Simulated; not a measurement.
# Hg8I4O4, a composed functional: a self-consistent calculation at fixed positions

Program: an electronic-structure code (development build), plane waves with its own PAW datasets. The cell is a known structure type with other elements put in, at an estimated volume, with no exact symmetry. It was generated, and needn't be a real material.

## Input

Lengths are in Å, energies in eV and positions fractional. Keys for the starting density, mixing and convergence are left out.

```yaml
crystal:
  lattice:
    - [0.02026903, 6.90160921, 0.03409251]
    - [8.87117651, -3.42524978, -0.10942264]
    - [1.42969055, -0.02813977, -6.62571158]
  atoms:
    - { symbol: Hg, position: [0.768363, 0.817538, 0.788374] }
    - { symbol: Hg, position: [0.871094, 0.158691, 0.747311] }
    - { symbol: Hg, position: [0.245068, 0.159413, 0.218201] }
    - { symbol: Hg, position: [0.085394, 0.889737, 0.261328] }
    - { symbol: Hg, position: [0.313437, 0.488376, 0.784526] }
    - { symbol: Hg, position: [0.833124, 0.480754, 0.749163] }
    - { symbol: Hg, position: [0.625416, 0.508902, 0.165607] }
    - { symbol: Hg, position: [0.102848, 0.466848, 0.305376] }
    - { symbol: I, position: [0.503166, 0.244934, 0.634196] }
    - { symbol: I, position: [0.213065, 0.781855, 0.880143] }
    - { symbol: I, position: [0.56395, 0.768901, 0.353245] }
    - { symbol: I, position: [0.788945, 0.232964, 0.187897] }
    - { symbol: O, position: [0.678156, 0.595446, 0.824209] }
    - { symbol: O, position: [0.071461, 0.408894, 0.670961] }
    - { symbol: O, position: [0.323564, 0.378876, 0.159472] }
    - { symbol: O, position: [0.914511, 0.598876, 0.389056] }
kpoints:
  mp_grid: { grid: [3, 2, 3], shift: [0.5, 0.5, 0.0] }
magnetization:
  spin_polarized: false
scf:
  occupations: { method: fermi_dirac }
  lower_state_search: "off"
hamiltonian:
  pseudopotentials: { kind: paw }
  xc: { exchange: slater, correlation: pbe }
basis:
  ecutwfc: 420
```

## Result

- Free energy: -138783.9899 eV per cell, -8673.9994 eV per atom (its zero depends on the PAW datasets)
- Energy extrapolated to zero smearing: -138783.9845 eV per cell
- Valence electrons: 252
- k-points at the start of the run: 9
- Spin: not polarised

Electrons near each atom are the smooth valence density's integral over a sphere (radii in Å: Hg 1.40, I 1.40, O 0.95). The spheres may overlap, only waves up to 11 Å⁻¹ are summed, and the values aren't ionic charges.

| Atom | Electrons |
|---|---|
| Hg 1 | 18.64 |
| Hg 2 | 18.47 |
| Hg 3 | 18.93 |
| Hg 4 | 18.58 |
| Hg 5 | 18.87 |
| Hg 6 | 18.87 |
| Hg 7 | 18.61 |
| Hg 8 | 18.50 |
| I 9 | 15.03 |
| I 10 | 14.97 |
| I 11 | 14.96 |
| I 12 | 15.03 |
| O 13 | 5.69 |
| O 14 | 5.71 |
| O 15 | 5.64 |
| O 16 | 5.35 |

Long-wave Fourier components of the smooth valence density, as the integral over the cell of the density times exp(-iG·r), in electrons:

| h k l | d, Å | Re | Im |
|---|---|---|---|
| 0 1 0 | 8.662 | -43.1 | -9.62 |
| 0 0 1 | 6.610 | 9.04 | 0.19 |
| 1 0 0 | 6.428 | 17.1 | 11.2 |
| 1 -1 0 | 6.394 | 13.7 | -3.00 |
| 0 1 1 | 5.925 | -6.53 | -5.75 |
| 1 -1 -1 | 4.820 | 27.5 | 6.26 |
| 1 0 1 | 4.786 | -30.2 | -4.23 |
| 0 1 -1 | 4.771 | 3.76 | 16.3 |
| 1 0 -1 | 4.449 | 28.7 | -0.86 |
| 1 1 0 | 4.446 | 6.35 | -6.03 |
| 1 -2 0 | 4.412 | 3.79 | -22.9 |
| 1 -1 1 | 4.401 | -7.91 | -17.5 |
| 0 2 0 | 4.331 | -3.72 | 13.9 |
| 0 2 1 | 4.057 | 4.72 | -3.14 |

This state isn't known to be the ground state.
